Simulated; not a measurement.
# NH3, r2SCAN: a self-consistent calculation at fixed positions

Program: an electronic-structure code (development build), plane waves with its own PAW datasets. The system is an isolated atom, molecule or cluster in a periodic box.

## Input

Lengths are in Å, energies in eV and positions fractional. Keys for the starting density, mixing and convergence are left out.

```yaml
crystal:
  lattice:
    - [11.849409, 0.0, 0.0]
    - [0.0, 11.120642, 0.0]
    - [0.0, 0.0, 11.820362]
  atoms:
    - { symbol: "N", position: [0.507492356, 0.532413507, 0.499448687] }
    - { symbol: H, position: [0.438705757, 0.532544634, 0.456437989] }
    - { symbol: H, position: [0.499600846, 0.467455366, 0.560216181] }
    - { symbol: H, position: [0.561294243, 0.483501823, 0.439783819] }
kpoints:
  mp_grid: { grid: [1, 1, 1], shift: [0.0, 0.0, 0.0] }
magnetization:
  spin_polarized: false
scf:
  occupations: { method: gaussian, width: 0.1572 }
  lower_state_search: "off"
hamiltonian:
  pseudopotentials: { kind: paw }
  xc: r2scan
basis:
  ecutwfc: 500
```

## Result

- Free energy: -433.4186 eV per cell, -108.3547 eV per atom (its zero depends on the PAW datasets)
- Energy extrapolated to zero smearing: -433.4186 eV per cell
- Valence electrons: 8
- k-points at the start of the run: 1
- Spin: not polarised

Electrons near each atom are the smooth valence density's integral over a sphere (radii in Å: N 1.02, H 0.66). The spheres may overlap, only waves up to 11 Å⁻¹ are summed, and the values aren't ionic charges.

| Atom | Electrons |
|---|---|
| N 1 | 5.42 |
| H 2 | 1.08 |
| H 3 | 0.96 |
| H 4 | 0.84 |

Long-wave Fourier components of the smooth valence density, as its integral over the cell times exp(-iG·r), in electrons:

| h k l | d, Å | Re | Im |
|---|---|---|---|
| 1 0 0 | 11.849 | -7.65 | 0.28 |
| 0 0 1 | 11.820 | -7.64 | -0.22 |
| 0 1 0 | 11.121 | -7.56 | 1.04 |
| 1 0 1 | 8.368 | 7.34 | -0.08 |
| 1 0 -1 | 8.368 | 7.28 | -0.44 |
| 1 1 0 | 8.109 | 7.24 | -1.27 |
| 1 -1 0 | 8.109 | 7.23 | 0.74 |
| 0 1 1 | 8.100 | 7.26 | -0.80 |
| 0 1 -1 | 8.100 | 7.17 | -1.24 |
| 1 1 1 | 6.687 | -6.99 | 1.02 |
| 1 1 -1 | 6.687 | -6.84 | 1.43 |
| 1 -1 1 | 6.687 | -6.89 | -0.89 |
| 1 -1 -1 | 6.687 | -6.93 | -0.58 |
| 2 0 0 | 5.925 | 6.71 | -0.50 |

This state isn't known to be the ground state.
